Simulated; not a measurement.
# VOs2, a composed functional: a self-consistent calculation at fixed positions

Program: an electronic-structure code (development build), plane waves with its own PAW datasets. The cell is a known structure type with other elements put in, at an estimated volume. It was generated, and needn't be a real material.

## Input

Lengths are in Å, energies in eV and positions fractional. Keys for the starting density, mixing and convergence are left out.

```yaml
crystal:
  lattice:
    - [0.0, 0.0, 3.734691]
    - [2.692892, 0.0, 0.0]
    - [1.346446, 4.020397, -1.867346]
  atoms:
    - { symbol: V, position: [0.0, 0.0, 0.0] }
    - { symbol: Os, position: [0.334, 0.666, 0.668] }
    - { symbol: Os, position: [0.666, 0.334, 0.332] }
kpoints:
  mp_grid: { grid: [3, 4, 3], shift: [0, 0, 0] }
magnetization:
  spin_polarized: false
scf:
  occupations: { method: gaussian, width: 0.0365 }
hamiltonian:
  pseudopotentials: { kind: paw }
  xc: { preset: r2scan0, exx: 0.193 }
basis:
  ecutwfc: 500
```

## Result

The hybrid ran on the mesh above. Its free energy and density were then corrected to a 5×7×5 mesh, by adding the change that an r2SCAN run showed between the two meshes.

- Free energy: -25704.3183 eV per cell, -8568.1061 eV per atom (its zero depends on the PAW datasets)
- Valence electrons: 45
- k-points at the start of the run: 14
- Spin: not polarised

Electrons near each atom are the smooth valence density's integral over a sphere (radii in Å: V 1.40, Os 1.40). The spheres may overlap, only waves up to 11 Å⁻¹ are summed, and the values aren't ionic charges.

| Atom | Electrons |
|---|---|
| V 1 | 12.69 |
| Os 2 | 15.24 |
| Os 3 | 15.24 |

Long-wave Fourier components of the smooth valence density, as its integral over the cell times exp(-iG·r), in electrons:

| h k l | d, Å | Re | Im |
|---|---|---|---|
| 0 0 1 | 4.020 | -1.39 | 0.00 |
| 1 0 0 | 3.387 | -1.19 | 0.00 |
| 1 0 -1 | 3.387 | -1.19 | 0.00 |
| 0 1 0 | 2.554 | -0.33 | 0.00 |
| 0 1 1 | 2.554 | -0.33 | 0.00 |
| 1 1 0 | 2.184 | 18.0 | 0.00 |
| 1 -1 -1 | 2.184 | 18.0 | 0.00 |
| 1 0 1 | 2.178 | 17.9 | 0.00 |
| 1 0 -2 | 2.178 | 17.9 | 0.00 |
| 0 0 2 | 2.010 | 0.39 | 0.00 |
| 1 1 1 | 1.919 | 0.74 | 0.00 |
| 1 1 -1 | 1.919 | 0.74 | 0.00 |
| 1 -1 0 | 1.919 | 0.74 | 0.00 |
| 1 -1 -2 | 1.919 | 0.74 | 0.00 |

This state isn't known to be the ground state.
